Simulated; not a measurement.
# Mo2O8Ag4, a composed functional +U: a self-consistent calculation at fixed positions

Program: an electronic-structure code (development build), plane waves with its own PAW datasets. The cell is a slab in vacuum. It was generated, and needn't be a real material.

## Input

Lengths are in Å, energies in eV and positions fractional. Keys for the starting density, mixing and convergence are left out.

```yaml
crystal:
  lattice:
    - [6.289405, 0.0, 0.0]
    - [3.12976, -5.464779, 0.0]
    - [0.0, 0.0, 14.669965]
  atoms:
    - { symbol: Mo, position: [0.298558, 0.306391, 0.33099] }
    - { symbol: Mo, position: [0.307941, 0.316464, 0.067342] }
    - { symbol: O, position: [0.48349, 0.474456, 0.113619] }
    - { symbol: O, position: [0.984355, 0.964331, 0.112864] }
    - { symbol: O, position: [0.974358, 0.480886, 0.110351] }
    - { symbol: O, position: [0.140451, 0.647984, 0.289187] }
    - { symbol: O, position: [0.643834, 0.640593, 0.287073] }
    - { symbol: O, position: [0.142066, 0.142244, 0.28948] }
    - { symbol: O, position: [0.479484, 0.977196, 0.110306] }
    - { symbol: O, position: [0.654644, 0.140416, 0.286793] }
    - { symbol: Ag, position: [0.653025, 0.652288, 0.021189] }
    - { symbol: Ag, position: [0.326211, 0.803547, 0.197676] }
    - { symbol: Ag, position: [0.81014, 0.314969, 0.195558] }
    - { symbol: Ag, position: [0.813007, 0.801998, 0.198793] }
kpoints:
  mp_grid: { grid: [4, 4, 1], shift: [0.5, 0.5, 0.0] }
magnetization:
  spin_polarized: false
scf:
  occupations: { method: fermi_dirac }
  lower_state_search: "off"
hamiltonian:
  pseudopotentials: { kind: paw }
  xc: { exchange: r2scan, correlation: pbesol }
  hubbard:
    projectors: all-electron-ortho-atomic
    sites: [{ species: Mo, l: d, u_eff: 3.66 }]
basis:
  ecutwfc: 500
```

## Result

- Free energy: -44933.0543 eV per cell, -3209.5039 eV per atom (its zero depends on the PAW datasets)
- Energy extrapolated to zero smearing: -44932.8856 eV per cell
- Valence electrons: 152
- k-points at the start of the run: 8
- Spin: not polarised

Electrons near each atom are the smooth valence density's integral over a sphere (radii in Å: Mo 1.40, O 0.95, Ag 1.40). The spheres may overlap, only waves up to 11 Å⁻¹ are summed, and the values aren't ionic charges.

| Atom | Electrons |
|---|---|
| Mo 1 | 12.66 |
| Mo 2 | 12.67 |
| O 3 | 5.70 |
| O 4 | 5.46 |
| O 5 | 5.72 |
| O 6 | 5.61 |
| O 7 | 5.46 |
| O 8 | 5.67 |
| O 9 | 5.69 |
| O 10 | 5.57 |
| Ag 11 | 17.97 |
| Ag 12 | 18.07 |
| Ag 13 | 18.08 |
| Ag 14 | 18.07 |

Eigenvalues of the Hubbard occupation matrices (for one spin):

- Mo 1 4d: 0.22 0.27 0.36 0.37 0.86
- Mo 2 4d: 0.23 0.23 0.37 0.37 0.89

Long-wave Fourier components of the smooth valence density, as the integral over the cell of the density times exp(-iG·r), in electrons:

| h k l | d, Å | Re | Im |
|---|---|---|---|
| 0 0 1 | 14.670 | 54.8 | -111 |
| 0 0 2 | 7.335 | -39.6 | -47.8 |
| 0 1 0 | 5.465 | -13.5 | 9.53 |
| 1 0 0 | 5.458 | -11.4 | 8.91 |
| 1 1 0 | 5.445 | -11.1 | -13.5 |
| 0 1 1 | 5.121 | -6.03 | 16.4 |
| 0 1 -1 | 5.121 | -14.6 | 11.8 |
| 1 0 1 | 5.115 | -5.98 | 14.9 |
| 1 0 -1 | 5.115 | -13.6 | 13.4 |
| 1 1 1 | 5.105 | -9.84 | -14.4 |
| 1 1 -1 | 5.105 | -0.23 | -16.3 |
| 0 0 3 | 4.890 | -8.25 | 7.91 |
| 0 1 2 | 4.382 | 0.75 | -0.62 |
| 0 1 -2 | 4.382 | -26.1 | -1.47 |

This state isn't known to be the ground state.
